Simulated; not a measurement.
# La4O4I4, r2SCAN: a self-consistent calculation at fixed positions

Program: an electronic-structure code (development build), plane waves with its own PAW datasets. The cell is strained, with displaced atoms. It was generated, and needn't be a real material.

## Input

Lengths are in Å, energies in eV and positions fractional. Keys for the starting density, mixing and convergence are left out.

```yaml
crystal:
  lattice:
    - [8.454524, -0.030948, -0.05355]
    - [-0.015474, 3.951644, 0.019738]
    - [4.168297, 0.027994, 9.248978]
  atoms:
    - { symbol: La, position: [0.440522, 0.507652, 0.126236] }
    - { symbol: La, position: [0.936539, 0.507812, 0.137645] }
    - { symbol: La, position: [0.323732, 0.001315, 0.865088] }
    - { symbol: La, position: [0.817757, 0.003279, 0.87682] }
    - { symbol: O, position: [0.998139, 0.998255, 0.995764] }
    - { symbol: O, position: [0.502121, 0.006777, 0.997931] }
    - { symbol: O, position: [0.252437, 0.488561, 0.00127] }
    - { symbol: O, position: [0.754558, 0.530134, 0.998531] }
    - { symbol: I, position: [0.169655, 0.503208, 0.661754] }
    - { symbol: I, position: [0.676839, 0.494736, 0.663231] }
    - { symbol: I, position: [0.075867, 0.99029, 0.336164] }
    - { symbol: I, position: [0.582036, 0.99294, 0.334989] }
kpoints:
  mp_grid: { grid: [3, 5, 2], shift: [0.5, 0.5, 0.0] }
magnetization:
  spin_polarized: false
scf:
  occupations: { method: fermi_dirac }
  lower_state_search: "off"
hamiltonian:
  pseudopotentials: { kind: paw }
  xc: r2scan
basis:
  ecutwfc: 500
```

## Result

- Free energy: -57471.0512 eV per cell, -4789.2543 eV per atom (its zero depends on the PAW datasets)
- Energy extrapolated to zero smearing: -57471.0512 eV per cell
- Valence electrons: 136
- k-points at the start of the run: 16
- Spin: not polarised

Electrons near each atom are the smooth valence density's integral over a sphere (radii in Å: La 1.40, O 0.95, I 1.40). The spheres may overlap, only waves up to 11 Å⁻¹ are summed, and the values aren't ionic charges.

| Atom | Electrons |
|---|---|
| La 1 | 8.26 |
| La 2 | 8.20 |
| La 3 | 8.21 |
| La 4 | 8.34 |
| O 5 | 5.74 |
| O 6 | 5.76 |
| O 7 | 5.74 |
| O 8 | 5.78 |
| I 9 | 15.16 |
| I 10 | 15.16 |
| I 11 | 15.16 |
| I 12 | 15.16 |

Long-wave Fourier components of the smooth valence density, as the integral over the cell of the density times exp(-iG·r), in electrons:

| h k l | d, Å | Re | Im |
|---|---|---|---|
| 0 0 1 | 9.275 | 16.7 | -0.16 |
| 1 0 0 | 7.730 | 0.61 | 1.37 |
| 1 0 1 | 7.656 | -0.38 | 0.01 |
| 1 0 -1 | 5.021 | -1.37 | 0.55 |
| 1 0 2 | 4.961 | -1.00 | -0.10 |
| 0 0 2 | 4.637 | -4.82 | 0.16 |
| 2 0 1 | 4.227 | -0.02 | -1.59 |
| 0 1 0 | 3.951 | 0.10 | 1.99 |
| 2 0 0 | 3.865 | 0.41 | -23.5 |
| 2 0 2 | 3.828 | -1.20 | 27.5 |
| 0 1 1 | 3.648 | 2.22 | -24.6 |
| 0 1 -1 | 3.623 | -1.16 | 24.8 |
| 1 -1 0 | 3.534 | 0.24 | -0.37 |
| 1 -1 1 | 3.515 | 2.66 | -0.55 |

This state isn't known to be the ground state.
